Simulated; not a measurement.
# Ag2Se4Al2, a composed functional: a self-consistent calculation at fixed positions

Program: an electronic-structure code (development build), plane waves with its own PAW datasets. The cell matches entry 1509160 of the Crystallography Open Database, at 1.004 times its volume per atom.

## Input

Lengths are in Å, energies in eV and positions fractional. Keys for the starting density, mixing and convergence are left out.

```yaml
crystal:
  lattice:
    - [-2.98170864, 2.98170864, 5.38169374]
    - [2.98170864, -2.98170864, 5.38169374]
    - [2.98170864, 2.98170864, -5.38169374]
  atoms:
    - { symbol: Ag, position: [0.0, 0.0, 0.0] }
    - { symbol: Ag, position: [0.75, 0.25, 0.5] }
    - { symbol: Se, position: [0.375, 0.395, 0.52] }
    - { symbol: Se, position: [0.605, 0.125, 0.98] }
    - { symbol: Se, position: [0.875, 0.855, 0.48] }
    - { symbol: Se, position: [0.145, 0.625, 0.02] }
    - { symbol: Al, position: [0.5, 0.5, 0.0] }
    - { symbol: Al, position: [0.25, 0.75, 0.5] }
kpoints:
  mp_grid: { grid: [4, 4, 4], shift: [0.0, 0.0, 0.0] }
magnetization:
  spin_polarized: false
scf:
  occupations: { method: fermi_dirac, width: 0.0528 }
  lower_state_search: "off"
hamiltonian:
  pseudopotentials: { kind: paw }
  xc:
    exchange: { pbe: { weight: 1.0, kappa: 0.724, mu: 0.1899 } }
    correlation: pbe
basis:
  ecutwfc: 420
```

## Result

- Free energy: -38012.8109 eV per cell, -4751.6014 eV per atom (its zero depends on the PAW datasets)
- Energy extrapolated to zero smearing: -38012.8109 eV per cell
- Valence electrons: 108
- k-points at the start of the run: 13
- Spin: not polarised

Electrons near each atom are the smooth valence density's integral over a sphere (radii in Å: Ag 1.40, Se 1.40, Al 1.40). The spheres may overlap, only waves up to 11 Å⁻¹ are summed, and the values aren't ionic charges.

| Atom | Electrons |
|---|---|
| Ag 1 | 18.15 |
| Ag 2 | 18.15 |
| Se 3 | 15.17 |
| Se 4 | 15.17 |
| Se 5 | 15.17 |
| Se 6 | 15.17 |
| Al 7 | 2.16 |
| Al 8 | 2.16 |

Long-wave Fourier components of the smooth valence density, as its integral over the cell times exp(-iG·r), in electrons:

| h k l | d, Å | Re | Im |
|---|---|---|---|
| 0 1 0 | 5.216 | 12.3 | -12.3 |
| 0 1 -1 | 5.216 | 12.3 | 12.3 |
| 1 0 0 | 5.216 | 12.3 | 12.3 |
| 1 0 -1 | 5.216 | 12.3 | -12.3 |
| 0 2 -1 | 3.319 | 28.3 | -46.0 |
| 1 1 0 | 3.319 | 28.3 | 46.0 |
| 1 1 -2 | 3.319 | 28.3 | 46.0 |
| 2 0 -1 | 3.319 | 28.3 | -46.0 |
| 1 2 -1 | 3.074 | 14.4 | 14.4 |
| 2 1 -1 | 3.074 | 14.4 | -14.4 |
| 1 2 -2 | 3.074 | 14.4 | -14.4 |
| 2 1 -2 | 3.074 | 14.4 | 14.4 |
| 1 -1 1 | 2.982 | -16.7 | 0.00 |
| 1 -1 -1 | 2.982 | -16.7 | 0.00 |

This state isn't known to be the ground state.
